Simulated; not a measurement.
# La4Pb2Zn10, a composed functional: a self-consistent calculation at fixed positions

Program: an electronic-structure code (development build), plane waves with its own PAW datasets. The cell is a known structure type with other elements put in, then strained and with its atoms displaced. It was generated, and needn't be a real material.

## Input

Lengths are in Å, energies in eV and positions fractional. Keys for the starting density, mixing and convergence are left out.

```yaml
crystal:
  lattice:
    - [4.42287, 0.015919, -0.006946]
    - [2.181767, -8.381134, 0.043663]
    - [0.014204, 0.051717, -9.084641]
  atoms:
    - { symbol: La, position: [0.805601, 0.395339, 0.748488] }
    - { symbol: La, position: [0.231565, 0.586929, 0.269653] }
    - { symbol: La, position: [0.034378, 0.018581, 0.984763] }
    - { symbol: La, position: [0.933164, 0.06792, 0.498306] }
    - { symbol: Pb, position: [0.431508, 0.107155, 0.75602] }
    - { symbol: Pb, position: [0.580964, 0.914879, 0.267693] }
    - { symbol: Zn, position: [0.16926, 0.632494, 0.922452] }
    - { symbol: Zn, position: [0.772577, 0.351415, 0.417077] }
    - { symbol: Zn, position: [0.878834, 0.377537, 0.141568] }
    - { symbol: Zn, position: [0.214152, 0.621576, 0.582617] }
    - { symbol: Zn, position: [0.257094, 0.304145, 0.953449] }
    - { symbol: Zn, position: [0.623207, 0.723215, 0.476965] }
    - { symbol: Zn, position: [0.634475, 0.680276, 0.003695] }
    - { symbol: Zn, position: [0.25459, 0.331434, 0.540175] }
    - { symbol: Zn, position: [0.584522, 0.801257, 0.719789] }
    - { symbol: Zn, position: [0.40696, 0.210686, 0.271326] }
kpoints:
  mp_grid: { grid: [4, 2, 2], shift: [0.0, 0.5, 0.5] }
magnetization:
  spin_polarized: false
scf:
  occupations: { method: fermi_dirac, width: 0.0433 }
  lower_state_search: "off"
hamiltonian:
  pseudopotentials: { kind: paw }
  xc: { exchange: r2scan, correlation: pbe }
basis:
  ecutwfc: 500
```

## Result

- Free energy: -82146.8594 eV per cell, -5134.1787 eV per atom (its zero depends on the PAW datasets)
- Energy extrapolated to zero smearing: -82146.8347 eV per cell
- Valence electrons: 192
- k-points at the start of the run: 8
- Spin: not polarised

Electrons near each atom are the smooth valence density's integral over a sphere (radii in Å: La 1.40, Pb 1.40, Zn 1.40). The spheres may overlap, only waves up to 11 Å⁻¹ are summed, and the values aren't ionic charges.

| Atom | Electrons |
|---|---|
| La 1 | 8.35 |
| La 2 | 8.26 |
| La 3 | 8.22 |
| La 4 | 8.36 |
| Pb 5 | 12.51 |
| Pb 6 | 12.33 |
| Zn 7 | 11.36 |
| Zn 8 | 11.70 |
| Zn 9 | 11.35 |
| Zn 10 | 11.37 |
| Zn 11 | 11.58 |
| Zn 12 | 11.57 |
| Zn 13 | 11.34 |
| Zn 14 | 11.69 |
| Zn 15 | 11.29 |
| Zn 16 | 11.41 |

Long-wave Fourier components of the smooth valence density, as its integral over the cell times exp(-iG·r), in electrons:

| h k l | d, Å | Re | Im |
|---|---|---|---|
| 0 0 1 | 9.084 | -8.54 | 1.56 |
| 0 1 0 | 8.389 | -17.2 | -7.47 |
| 0 1 -1 | 6.198 | 7.99 | 1.56 |
| 0 1 1 | 6.128 | -8.65 | 3.48 |
| 0 0 2 | 4.542 | 11.3 | 6.54 |
| 1 0 0 | 4.284 | -18.6 | -6.00 |
| 1 1 0 | 4.269 | -30.0 | -7.54 |
| 0 2 0 | 4.194 | -26.5 | -1.95 |
| 0 1 -2 | 4.013 | -24.4 | 2.32 |
| 0 1 2 | 3.975 | -18.0 | 11.7 |
| 1 0 1 | 3.884 | 21.5 | -7.17 |
| 1 0 -1 | 3.866 | -3.23 | -5.92 |
| 1 1 1 | 3.864 | -6.20 | -6.63 |
| 1 1 -1 | 3.864 | -2.45 | -0.63 |

This state isn't known to be the ground state.
